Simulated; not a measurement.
# NSb, HSE06: a self-consistent calculation at fixed positions

Program: an electronic-structure code (development build), plane waves with its own PAW datasets. The cell is a known structure type with other elements put in, at an estimated volume. It was generated, and needn't be a real material.

## Input

Lengths are in Å, energies in eV and positions fractional. Keys for the starting density, mixing and convergence are left out.

```yaml
crystal:
  lattice:
    - [0.0, 2.704217, 2.704217]
    - [2.704217, 0.0, 2.704217]
    - [2.704217, 2.704217, 0.0]
  atoms:
    - { symbol: "N", position: [0.0, 0.0, 0.0] }
    - { symbol: Sb, position: [0.5, 0.5, 0.5] }
kpoints:
  mp_grid: { grid: [4, 4, 4], shift: [0, 0, 0] }
magnetization:
  spin_polarized: false
scf:
  occupations: { method: fermi_dirac }
hamiltonian:
  pseudopotentials: { kind: paw }
  xc: hse06
basis:
  ecutwfc: 420
```

## Result

The hybrid ran on the mesh above. Its free energy and density were then corrected to a 6×6×6 mesh, by adding the change that a PBE run showed between the two meshes.

- Free energy: -6869.5221 eV per cell, -3434.7611 eV per atom (its zero depends on the PAW datasets)
- Valence electrons: 20
- k-points at the start of the run: 8
- Spin: not polarised

Electrons near each atom are the smooth valence density's integral over a sphere (radii in Å: N 1.02, Sb 1.40). The spheres may overlap, only waves up to 11 Å⁻¹ are summed, and the values aren't ionic charges.

| Atom | Electrons |
|---|---|
| N 1 | 4.43 |
| Sb 2 | 12.61 |

Long-wave Fourier components of the smooth valence density, as its integral over the cell times exp(-iG·r), in electrons:

| h k l | d, Å | Re | Im |
|---|---|---|---|
| 0 0 1 | 3.123 | -5.53 | 0.00 |
| 0 1 0 | 3.123 | -5.53 | 0.00 |
| 1 0 0 | 3.123 | -5.53 | 0.00 |
| 1 1 1 | 3.123 | -5.53 | 0.00 |
| 0 1 1 | 2.704 | 11.1 | 0.00 |
| 1 0 1 | 2.704 | 11.1 | 0.00 |
| 1 1 0 | 2.704 | 11.1 | 0.00 |
| 0 1 -1 | 1.912 | 7.33 | 0.00 |
| 1 0 -1 | 1.912 | 7.33 | 0.00 |
| 1 1 2 | 1.912 | 7.33 | 0.00 |
| 1 -1 0 | 1.912 | 7.33 | 0.00 |
| 1 2 1 | 1.912 | 7.33 | 0.00 |
| 2 1 1 | 1.912 | 7.33 | 0.00 |
| 0 1 2 | 1.631 | -3.35 | 0.00 |

This state isn't known to be the ground state.
